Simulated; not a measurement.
# O4Cl4Ti4, PBE: a self-consistent calculation at fixed positions

Program: an electronic-structure code (development build), plane waves with its own PAW datasets. The cell is strained, with displaced atoms. It was generated, and needn't be a real material.

## Input

Lengths are in Å, energies in eV and positions fractional. Keys for the starting density, mixing and convergence are left out.

```yaml
crystal:
  lattice:
    - [3.649208, -0.058674, -0.021155]
    - [-0.104174, 6.532537, -0.070179]
    - [-0.044952, -0.083992, 7.883102]
  atoms:
    - { symbol: O, position: [0.756704, 0.377218, 0.943586] }
    - { symbol: O, position: [0.764848, 0.875132, 0.942831] }
    - { symbol: O, position: [0.244421, 0.122045, 0.054605] }
    - { symbol: O, position: [0.2284, 0.629815, 0.053197] }
    - { symbol: Cl, position: [0.256597, 0.112874, 0.658301] }
    - { symbol: Cl, position: [0.230871, 0.635399, 0.675349] }
    - { symbol: Cl, position: [0.74356, 0.365955, 0.331657] }
    - { symbol: Cl, position: [0.74178, 0.871463, 0.331789] }
    - { symbol: Ti, position: [0.245749, 0.379003, 0.877511] }
    - { symbol: Ti, position: [0.260441, 0.871506, 0.886976] }
    - { symbol: Ti, position: [0.737721, 0.135708, 0.112775] }
    - { symbol: Ti, position: [0.747597, 0.626652, 0.112124] }
kpoints:
  mp_grid: { grid: [5, 3, 3], shift: [0.5, 0.5, 0.5] }
magnetization:
  spin_polarized: false
scf:
  occupations: { method: fermi_dirac }
  lower_state_search: "off"
hamiltonian:
  pseudopotentials: { kind: paw }
  xc: pbe
basis:
  ecutwfc: 420
```

## Result

- Free energy: -16602.7375 eV per cell, -1383.5615 eV per atom (its zero depends on the PAW datasets)
- Energy extrapolated to zero smearing: -16602.5891 eV per cell
- Valence electrons: 100
- k-points at the start of the run: 23
- Spin: not polarised

Electrons near each atom are the smooth valence density's integral over a sphere (radii in Å: O 0.95, Cl 1.28, Ti 1.40). The spheres may overlap, only waves up to 11 Å⁻¹ are summed, and the values aren't ionic charges.

| Atom | Electrons |
|---|---|
| O 1 | 5.85 |
| O 2 | 5.85 |
| O 3 | 5.84 |
| O 4 | 5.86 |
| Cl 5 | 6.27 |
| Cl 6 | 6.35 |
| Cl 7 | 6.31 |
| Cl 8 | 6.29 |
| Ti 9 | 11.66 |
| Ti 10 | 11.91 |
| Ti 11 | 11.80 |
| Ti 12 | 11.80 |

Long-wave Fourier components of the smooth valence density, as its integral over the cell times exp(-iG·r), in electrons:

| h k l | d, Å | Re | Im |
|---|---|---|---|
| 0 0 1 | 7.881 | 41.7 | 0.66 |
| 0 1 0 | 6.529 | 0.15 | 0.66 |
| 0 1 -1 | 5.082 | 0.05 | 0.85 |
| 0 1 1 | 4.975 | -1.85 | 0.40 |
| 0 0 2 | 3.941 | 10.3 | 0.37 |
| 1 0 0 | 3.648 | 0.36 | 0.03 |
| 0 1 -2 | 3.407 | 1.27 | 0.92 |
| 0 1 2 | 3.342 | 0.40 | -0.56 |
| 1 0 -1 | 3.325 | -27.5 | -0.50 |
| 1 0 1 | 3.295 | 28.5 | 1.20 |
| 0 2 0 | 3.264 | -1.69 | 0.12 |
| 1 -1 0 | 3.229 | -2.50 | -1.41 |
| 1 1 0 | 3.142 | -0.33 | 0.20 |
| 0 2 -1 | 3.039 | 12.4 | -1.72 |

This state isn't known to be the ground state.
